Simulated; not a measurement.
# O6Sb2Cu2, r2SCAN: a self-consistent calculation at fixed positions

Program: an electronic-structure code (development build), plane waves with its own PAW datasets. The cell is a known structure type with other elements put in, at an estimated volume. It was generated, and needn't be a real material.

## Input

Lengths are in Å, energies in eV and positions fractional. Keys for the starting density, mixing and convergence are left out.

```yaml
crystal:
  lattice:
    - [5.186299, 0.0, 0.0]
    - [0.0, 9.184071, 0.0]
    - [0.0, 0.0, 3.165803]
  atoms:
    - { symbol: O, position: [0.807, 0.153, 0.5] }
    - { symbol: O, position: [0.193, 0.653, 0.5] }
    - { symbol: O, position: [0.302, 0.0, 0.0] }
    - { symbol: O, position: [0.698, 0.5, 0.0] }
    - { symbol: Sb, position: [0.08, 0.0, 0.5] }
    - { symbol: Sb, position: [0.92, 0.5, 0.5] }
    - { symbol: Cu, position: [0.5, 0.25, 0.0] }
    - { symbol: Cu, position: [0.5, 0.75, 0.0] }
    - { symbol: O, position: [0.807, 0.847, 0.5] }
    - { symbol: O, position: [0.193, 0.347, 0.5] }
kpoints:
  mp_grid: { grid: [4, 2, 6], shift: [0.0, 0.5, 0.0] }
magnetization:
  spin_polarized: false
scf:
  occupations: { method: methfessel_paxton, width: 0.0825 }
  lower_state_search: "off"
hamiltonian:
  pseudopotentials: { kind: paw }
  xc: r2scan
basis:
  ecutwfc: 500
```

## Result

- Free energy: -29660.4321 eV per cell, -2966.0432 eV per atom (its zero depends on the PAW datasets)
- Energy extrapolated to zero smearing: -29660.4331 eV per cell
- Valence electrons: 104
- k-points at the start of the run: 12
- Spin: not polarised

Electrons near each atom are the smooth valence density's integral over a sphere (radii in Å: O 0.95, Sb 1.40, Cu 1.40). The spheres may overlap, only waves up to 11 Å⁻¹ are summed, and the values aren't ionic charges.

| Atom | Electrons |
|---|---|
| O 1 | 5.55 |
| O 2 | 5.55 |
| O 3 | 5.72 |
| O 4 | 5.72 |
| Sb 5 | 13.48 |
| Sb 6 | 13.48 |
| Cu 7 | 17.88 |
| Cu 8 | 17.88 |
| O 9 | 5.55 |
| O 10 | 5.55 |

Long-wave Fourier components of the smooth valence density, as its integral over the cell times exp(-iG·r), in electrons:

| h k l | d, Å | Re | Im |
|---|---|---|---|
| 1 0 0 | 5.186 | -9.00 | 0.00 |
| 0 2 0 | 4.592 | -7.63 | 0.00 |
| 1 1 0 | 4.516 | 0.00 | -8.98 |
| 1 -1 0 | 4.516 | 0.00 | -8.98 |
| 1 2 0 | 3.438 | 41.7 | 0.00 |
| 1 -2 0 | 3.438 | 41.7 | 0.00 |
| 0 0 1 | 3.166 | 2.36 | 0.00 |
| 1 0 1 | 2.702 | -50.3 | 0.00 |
| 1 0 -1 | 2.702 | -50.3 | 0.00 |
| 1 3 0 | 2.636 | 0.00 | -30.0 |
| 1 -3 0 | 2.636 | 0.00 | -30.0 |
| 0 2 1 | 2.606 | -29.2 | 0.00 |
| 0 2 -1 | 2.606 | -29.2 | 0.00 |
| 2 0 0 | 2.593 | 17.0 | 0.00 |

This state isn't known to be the ground state.
